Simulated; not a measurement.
# Li4O8Fe2Si2, PBE: a self-consistent calculation at fixed positions

Program: an electronic-structure code (development build), plane waves with its own PAW datasets. The cell is a crystal's, with a point defect. It was generated, and needn't be a real material.

## Input

Lengths are in Å, energies in eV and positions fractional. Keys for the starting density, mixing and convergence are left out.

```yaml
crystal:
  lattice:
    - [6.328212, -0.11663, -0.061752]
    - [-0.099422, 5.658233, -0.0001]
    - [-0.04891, -9.3e-05, 5.03125]
  atoms:
    - { symbol: Li, position: [0.260082, 0.329146, 0.006641] }
    - { symbol: Li, position: [0.278681, 0.647843, 0.509316] }
    - { symbol: Li, position: [0.775673, 0.337129, 0.009412] }
    - { symbol: O, position: [0.772698, 0.652434, 0.517038] }
    - { symbol: Fe, position: [0.497673, 0.80555, 0.989939] }
    - { symbol: Fe, position: [0.022514, 0.170529, 0.530028] }
    - { symbol: Si, position: [0.9948, 0.831155, 0.991315] }
    - { symbol: Si, position: [0.50957, 0.119895, 0.549824] }
    - { symbol: O, position: [0.240469, 0.683172, 0.878127] }
    - { symbol: O, position: [0.312197, 0.3255, 0.36506] }
    - { symbol: O, position: [0.780777, 0.688012, 0.868933] }
    - { symbol: O, position: [0.719371, 0.320138, 0.365167] }
    - { symbol: O, position: [0.043324, 0.105829, 0.90423] }
    - { symbol: O, position: [0.510731, 0.874543, 0.436477] }
    - { symbol: O, position: [0.540232, 0.21694, 0.896641] }
    - { symbol: Li, position: [0.970366, 0.82445, 0.393829] }
kpoints:
  mp_grid: { grid: [3, 3, 4], shift: [0.0, 0.0, 0.0] }
magnetization:
  spin_polarized: false
scf:
  occupations: { method: fermi_dirac }
  lower_state_search: "off"
hamiltonian:
  pseudopotentials: { kind: paw }
  xc: pbe
basis:
  ecutwfc: 420
```

## Result

- Free energy: -15584.4253 eV per cell, -974.0266 eV per atom (its zero depends on the PAW datasets)
- Energy extrapolated to zero smearing: -15584.0785 eV per cell
- Valence electrons: 100
- k-points at the start of the run: 19
- Spin: not polarised

Electrons near each atom are the smooth valence density's integral over a sphere (radii in Å: Li 1.40, O 0.95, Fe 1.40, Si 1.40). The spheres may overlap, only waves up to 11 Å⁻¹ are summed, and the values aren't ionic charges.

| Atom | Electrons |
|---|---|
| Li 1 | 3.80 |
| Li 2 | 3.45 |
| Li 3 | 4.11 |
| O 4 | 5.38 |
| Fe 5 | 15.59 |
| Fe 6 | 15.47 |
| Si 7 | 5.35 |
| Si 8 | 5.41 |
| O 9 | 5.71 |
| O 10 | 5.60 |
| O 11 | 5.69 |
| O 12 | 5.51 |
| O 13 | 5.81 |
| O 14 | 5.84 |
| O 15 | 5.65 |
| Li 16 | 4.40 |

Long-wave Fourier components of the smooth valence density, as its integral over the cell times exp(-iG·r), in electrons:

| h k l | d, Å | Re | Im |
|---|---|---|---|
| 1 0 0 | 6.324 | -4.52 | 1.98 |
| 0 1 0 | 5.655 | 9.10 | 1.04 |
| 0 0 1 | 5.030 | -0.40 | 6.94 |
| 1 -1 0 | 4.293 | 5.98 | 13.9 |
| 1 1 0 | 4.142 | -1.60 | -19.4 |
| 1 0 -1 | 3.975 | -16.7 | -7.19 |
| 1 0 1 | 3.900 | -15.7 | 2.06 |
| 0 1 -1 | 3.760 | 5.34 | 14.0 |
| 0 1 1 | 3.758 | -4.74 | 19.7 |
| 1 -1 -1 | 3.286 | -7.96 | -1.54 |
| 1 -1 1 | 3.245 | -10.4 | 1.84 |
| 1 1 -1 | 3.219 | -3.32 | 1.28 |
| 1 1 1 | 3.177 | 2.66 | 3.54 |
| 2 0 0 | 3.162 | 13.4 | -1.94 |

This state isn't known to be the ground state.
